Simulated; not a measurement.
# In3GaF6, PBE: a self-consistent calculation at fixed positions

Program: an electronic-structure code (development build), plane waves with its own PAW datasets. The cell is a known structure type with other elements put in, then strained and with its atoms displaced. It was generated, and needn't be a real material.

## Input

Lengths are in Å, energies in eV and positions fractional. Keys for the starting density, mixing and convergence are left out.

```yaml
crystal:
  lattice:
    - [0.009089, 4.26411, 4.262127]
    - [4.432521, -0.014824, 4.286041]
    - [4.451613, 4.307115, -0.033917]
  atoms:
    - { symbol: In, position: [0.749743, 0.753376, 0.726365] }
    - { symbol: In, position: [0.24023, 0.247669, 0.259618] }
    - { symbol: In, position: [0.972917, 0.033394, 0.988192] }
    - { symbol: Ga, position: [0.540737, 0.491488, 0.506745] }
    - { symbol: F, position: [0.308559, 0.644841, 0.740051] }
    - { symbol: F, position: [0.719831, 0.309253, 0.690207] }
    - { symbol: F, position: [0.71751, 0.311195, 0.29065] }
    - { symbol: F, position: [0.332798, 0.699322, 0.260643] }
    - { symbol: F, position: [0.697695, 0.684651, 0.32524] }
    - { symbol: F, position: [0.324158, 0.245324, 0.735059] }
kpoints:
  mp_grid: { grid: [4, 4, 4], shift: [0.5, 0.0, 0.5] }
magnetization:
  spin_polarized: false
scf:
  occupations: { method: fermi_dirac }
  lower_state_search: "off"
hamiltonian:
  pseudopotentials: { kind: paw }
  xc: pbe
basis:
  ecutwfc: 420
```

## Result

- Free energy: -25425.3573 eV per cell, -2542.5357 eV per atom (its zero depends on the PAW datasets)
- Energy extrapolated to zero smearing: -25425.3573 eV per cell
- Valence electrons: 94
- k-points at the start of the run: 32
- Spin: not polarised

Electrons near each atom are the smooth valence density's integral over a sphere (radii in Å: In 1.40, Ga 1.40, F 0.96). The spheres may overlap, only waves up to 11 Å⁻¹ are summed, and the values aren't ionic charges.

| Atom | Electrons |
|---|---|
| In 1 | 11.18 |
| In 2 | 11.18 |
| In 3 | 11.28 |
| Ga 4 | 16.83 |
| F 5 | 6.78 |
| F 6 | 6.95 |
| F 7 | 6.77 |
| F 8 | 6.70 |
| F 9 | 6.99 |
| F 10 | 6.70 |

Long-wave Fourier components of the smooth valence density, as its integral over the cell times exp(-iG·r), in electrons:

| h k l | d, Å | Re | Im |
|---|---|---|---|
| 0 0 1 | 5.048 | -11.2 | 1.52 |
| 0 1 0 | 5.019 | -13.7 | -3.97 |
| 1 1 1 | 4.994 | -11.0 | 3.46 |
| 1 0 0 | 4.980 | -12.9 | 5.81 |
| 0 1 1 | 4.437 | 16.1 | -0.41 |
| 1 0 1 | 4.293 | 14.1 | -7.40 |
| 1 1 0 | 4.291 | 14.9 | -6.24 |
| 1 1 2 | 3.095 | 23.1 | -2.39 |
| 1 0 -1 | 3.088 | 23.7 | -6.07 |
| 1 2 1 | 3.081 | 26.5 | -5.15 |
| 1 -1 0 | 3.075 | 25.7 | 0.34 |
| 0 1 -1 | 3.055 | 23.3 | -1.78 |
| 2 1 1 | 3.014 | 23.8 | 0.20 |
| 0 1 2 | 2.669 | 3.91 | -0.07 |

This state isn't known to be the ground state.
